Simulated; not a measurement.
# Zn2P2Yb, PBE: a self-consistent calculation at fixed positions

Program: an electronic-structure code (development build), plane waves with its own PAW datasets. The cell is strained, with displaced atoms. It was generated, and needn't be a real material.

## Input

Lengths are in Å, energies in eV and positions fractional. Keys for the starting density, mixing and convergence are left out.

```yaml
crystal:
  lattice:
    - [2.012198, 3.488904, 0.029673]
    - [-2.064964, 3.519368, -0.006228]
    - [0.060004, 0.022624, 6.729572]
  atoms:
    - { symbol: Zn, position: [0.333325, 0.346228, 0.607991] }
    - { symbol: Zn, position: [0.710817, 0.634845, 0.335499] }
    - { symbol: P, position: [0.377249, 0.273513, 0.270031] }
    - { symbol: P, position: [0.682869, 0.648292, 0.750205] }
    - { symbol: Yb, position: [0.912362, 0.100672, 0.998049] }
kpoints:
  mp_grid: { grid: [5, 5, 3], shift: [0.5, 0.0, 0.0] }
magnetization:
  spin_polarized: false
scf:
  occupations: { method: fermi_dirac }
  lower_state_search: "off"
hamiltonian:
  pseudopotentials: { kind: paw }
  xc: pbe
basis:
  ecutwfc: 420
```

## Result

- Free energy: -21947.3214 eV per cell, -4389.4643 eV per atom (its zero depends on the PAW datasets)
- Energy extrapolated to zero smearing: -21947.3000 eV per cell
- Valence electrons: 58
- k-points at the start of the run: 38
- Spin: not polarised

Electrons near each atom are the smooth valence density's integral over a sphere (radii in Å: Zn 1.40, P 1.39, Yb 1.40). The spheres may overlap, only waves up to 11 Å⁻¹ are summed, and the values aren't ionic charges.

| Atom | Electrons |
|---|---|
| Zn 1 | 11.38 |
| Zn 2 | 11.43 |
| P 3 | 4.82 |
| P 4 | 4.60 |
| Yb 5 | 22.16 |

Long-wave Fourier components of the smooth valence density, as its integral over the cell times exp(-iG·r), in electrons:

| h k l | d, Å | Re | Im |
|---|---|---|---|
| 0 0 1 | 6.729 | 7.16 | -2.20 |
| 0 1 0 | 3.547 | 1.38 | -11.8 |
| 1 1 0 | 3.504 | 6.17 | -0.92 |
| 1 0 0 | 3.501 | 5.71 | 10.9 |
| 0 0 2 | 3.364 | 10.6 | 0.10 |
| 0 1 -1 | 3.153 | 13.9 | -8.61 |
| 1 0 1 | 3.130 | 27.5 | 10.5 |
| 0 1 1 | 3.122 | 26.8 | -6.45 |
| 1 1 1 | 3.116 | 14.6 | -1.78 |
| 1 1 -1 | 3.099 | 29.8 | -6.26 |
| 1 0 -1 | 3.082 | 10.2 | 10.6 |
| 0 1 -2 | 2.456 | 24.3 | -12.3 |
| 1 0 2 | 2.449 | 0.79 | 4.60 |
| 1 1 2 | 2.435 | 28.4 | 2.84 |

This state isn't known to be the ground state.
